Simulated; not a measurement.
# O3LaNi, a composed functional: a self-consistent calculation at fixed positions

Program: an electronic-structure code (development build), plane waves with its own PAW datasets. The cell is a known structure type with other elements put in, at an estimated volume. It was generated, and needn't be a real material.

## Input

Lengths are in Å, energies in eV and positions fractional. Keys for the starting density, mixing and convergence are left out.

```yaml
crystal:
  lattice:
    - [3.8223, 0.0, 0.0]
    - [0.0, 3.8223, 0.0]
    - [0.0, 0.0, 3.8223]
  atoms:
    - { symbol: O, position: [0.5, 0.5, 0.0] }
    - { symbol: O, position: [0.0, 0.5, 0.5] }
    - { symbol: O, position: [0.5, 0.0, 0.5] }
    - { symbol: La, position: [0.0, 0.0, 0.0] }
    - { symbol: Ni, position: [0.5, 0.5, 0.5], spin: 2.0 }
kpoints:
  mp_grid: { grid: [3, 3, 3], shift: [0, 0, 0] }
magnetization:
  spin_polarized: true
scf:
  occupations: { method: fermi_dirac }
hamiltonian:
  pseudopotentials: { kind: paw }
  xc: { preset: r2scan0, exx: 0.18 }
basis:
  ecutwfc: 500
```

## Result

The hybrid ran on the mesh above. Its free energy and density were then corrected to a 5×5×5 mesh, by adding the change that an r2SCAN run showed between the two meshes.

- Free energy: -13817.5073 eV per cell, -2763.5015 eV per atom (its zero depends on the PAW datasets)
- Valence electrons: 47
- k-points at the start of the run: 4
- Spin: collinear
- Total spin moment of the cell: about 1.1 μB

Electrons near each atom are the smooth valence density's integral over a sphere (radii in Å: O 0.95, La 1.40, Ni 1.38). The spheres may overlap, only waves up to 11 Å⁻¹ are summed, and the values aren't ionic charges. The spin moments are the program's own, from other spheres that don't overlap.

| Atom | Electrons | Spin moment, μB |
|---|---|---|
| O 1 | 5.76 | -0.10 |
| O 2 | 5.76 | -0.10 |
| O 3 | 5.76 | -0.10 |
| La 4 | 8.06 | 0.01 |
| Ni 5 | 18.69 | 1.23 |

Long-wave Fourier components of the smooth valence density, as its integral over the cell times exp(-iG·r), in electrons:

| h k l | d, Å | Re | Im |
|---|---|---|---|
| 0 0 1 | 3.822 | -14.3 | 0.00 |
| 0 1 0 | 3.822 | -14.3 | 0.00 |
| 1 0 0 | 3.822 | -14.3 | 0.00 |
| 0 1 1 | 2.703 | 11.7 | 0.00 |
| 0 1 -1 | 2.703 | 11.7 | 0.00 |
| 1 0 1 | 2.703 | 11.7 | 0.00 |
| 1 0 -1 | 2.703 | 11.7 | 0.00 |
| 1 1 0 | 2.703 | 11.7 | 0.00 |
| 1 -1 0 | 2.703 | 11.7 | 0.00 |
| 1 1 1 | 2.207 | 1.13 | 0.00 |
| 1 1 -1 | 2.207 | 1.13 | 0.00 |
| 1 -1 1 | 2.207 | 1.13 | 0.00 |
| 1 -1 -1 | 2.207 | 1.13 | 0.00 |
| 0 0 2 | 1.911 | 19.7 | 0.00 |

This state isn't known to be the ground state.
